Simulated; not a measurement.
# SrFeO2, CAM-B3LYP: a self-consistent calculation at fixed positions

Program: an electronic-structure code (development build), plane waves with its own PAW datasets. The cell is strained, with displaced atoms. It was generated, and needn't be a real material.

## Input

Lengths are in Å, energies in eV and positions fractional. Keys for the starting density, mixing and convergence are left out.

```yaml
crystal:
  lattice:
    - [3.845856, 0.005026, 0.013068]
    - [0.005026, 3.88145, -0.005534]
    - [0.011378, -0.004818, 3.357402]
  atoms:
    - { symbol: Sr, position: [0.558558, 0.477695, 0.561325] }
    - { symbol: Fe, position: [0.069268, 0.996661, 0.075638], spin: 4.0 }
    - { symbol: O, position: [0.530314, 0.054232, 0.97797] }
    - { symbol: O, position: [0.027007, 0.503758, 0.016927] }
kpoints:
  mp_grid: { grid: [5, 5, 5], shift: [0, 0, 0] }
magnetization:
  spin_polarized: true
scf:
  occupations: { method: fermi_dirac, width: 0.0359 }
hamiltonian:
  pseudopotentials: { kind: paw }
  xc: cam_b3lyp
basis:
  ecutwfc: 420
```

## Result

- Free energy: -9187.8983 eV per cell, -2296.9746 eV per atom (its zero depends on the PAW datasets)
- Energy extrapolated to zero smearing: -9187.8983 eV per cell
- Valence electrons: 38
- k-points at the start of the run: 63
- Spin: collinear
- Total spin moment of the cell: about 4.0 μB

Electrons near each atom are the smooth valence density's integral over a sphere (radii in Å: Sr 1.40, Fe 1.40, O 0.95). The spheres may overlap, only waves up to 11 Å⁻¹ are summed, and the values aren't ionic charges. The spin moments are the program's own, from other spheres that don't overlap.

| Atom | Electrons | Spin moment, μB |
|---|---|---|
| Sr 1 | 8.32 | 0.00 |
| Fe 2 | 16.07 | 3.22 |
| O 3 | 5.85 | 0.17 |
| O 4 | 5.81 | 0.16 |

Long-wave Fourier components of the smooth valence density, as its integral over the cell times exp(-iG·r), in electrons:

| h k l | d, Å | Re | Im |
|---|---|---|---|
| 0 1 0 | 3.881 | 6.38 | -2.19 |
| 1 0 0 | 3.846 | 5.86 | -3.09 |
| 0 0 1 | 3.357 | 15.4 | -3.29 |
| 1 1 0 | 2.736 | 5.95 | -2.28 |
| 1 -1 0 | 2.728 | 4.76 | -6.81 |
| 0 1 -1 | 2.543 | 11.8 | 4.49 |
| 1 0 1 | 2.538 | 8.81 | -11.4 |
| 0 1 1 | 2.536 | 12.7 | -5.63 |
| 1 0 -1 | 2.521 | 14.0 | 1.51 |
| 1 -1 1 | 2.124 | -2.83 | -5.19 |
| 1 1 1 | 2.124 | -2.87 | -3.10 |
| 1 1 -1 | 2.118 | 0.33 | 2.51 |
| 1 -1 -1 | 2.110 | -0.37 | 0.58 |
| 0 2 0 | 1.941 | 15.6 | -1.07 |

This state isn't known to be the ground state. A hybrid can settle in a wrong state on a partly filled d or f shell, so these values are doubtful.
